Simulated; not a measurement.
# SrTe, r2SCAN: a self-consistent calculation at fixed positions

Program: an electronic-structure code (development build), plane waves with its own PAW datasets. The cell is a slab in vacuum. It was generated, and needn't be a real material.

## Input

Lengths are in Å, energies in eV and positions fractional. Keys for the starting density, mixing and convergence are left out.

```yaml
crystal:
  lattice:
    - [4.754414, 0.0, 0.0]
    - [2.471956, -4.066415, 0.0]
    - [0.0, 0.0, 18.84005038]
  atoms:
    - { symbol: Sr, position: [0.266451, 0.235672, 0.54883348] }
    - { symbol: Te, position: [0.609782, 0.571374, 0.45116652] }
kpoints:
  mp_grid: { grid: [5, 5, 1], shift: [0.0, 0.0, 0.0] }
magnetization:
  spin_polarized: false
scf:
  occupations: { method: fermi_dirac }
  lower_state_search: "off"
hamiltonian:
  pseudopotentials: { kind: paw }
  xc: r2scan
efield:
  axis: 3
  dipole_correction: true
  amplitude: 0.131
basis:
  ecutwfc: 500
```

## Result

- Free energy: -10551.4151 eV per cell, -5275.7075 eV per atom (its zero depends on the PAW datasets)
- Energy extrapolated to zero smearing: -10551.3947 eV per cell
- Valence electrons: 26
- k-points at the start of the run: 13
- Spin: not polarised

Electrons near each atom are the smooth valence density's integral over a sphere (radii in Å: Sr 1.40, Te 1.40). The spheres may overlap, only waves up to 11 Å⁻¹ are summed, and the values aren't ionic charges.

| Atom | Electrons |
|---|---|
| Sr 1 | 7.98 |
| Te 2 | 14.07 |

Long-wave Fourier components of the smooth valence density, as its integral over the cell times exp(-iG·r), in electrons:

| h k l | d, Å | Re | Im |
|---|---|---|---|
| 0 0 1 | 18.840 | -24.3 | -1.98 |
| 0 0 2 | 9.420 | 19.8 | 3.71 |
| 0 0 3 | 6.280 | -13.5 | -4.92 |
| 0 0 4 | 4.710 | 6.88 | 5.41 |
| 1 1 0 | 4.146 | -1.18 | -10.7 |
| 0 1 0 | 4.066 | -10.1 | -0.95 |
| 1 0 0 | 4.063 | -9.72 | 1.45 |
| 1 1 1 | 4.049 | -2.05 | 6.84 |
| 1 1 -1 | 4.049 | 4.25 | 13.4 |
| 0 1 1 | 3.975 | 12.8 | 4.11 |
| 0 1 -1 | 3.975 | 6.21 | -2.34 |
| 1 0 1 | 3.971 | 13.1 | 1.06 |
| 1 0 -1 | 3.971 | 5.18 | -3.81 |
| 1 1 2 | 3.795 | 4.92 | -2.36 |

This state isn't known to be the ground state.
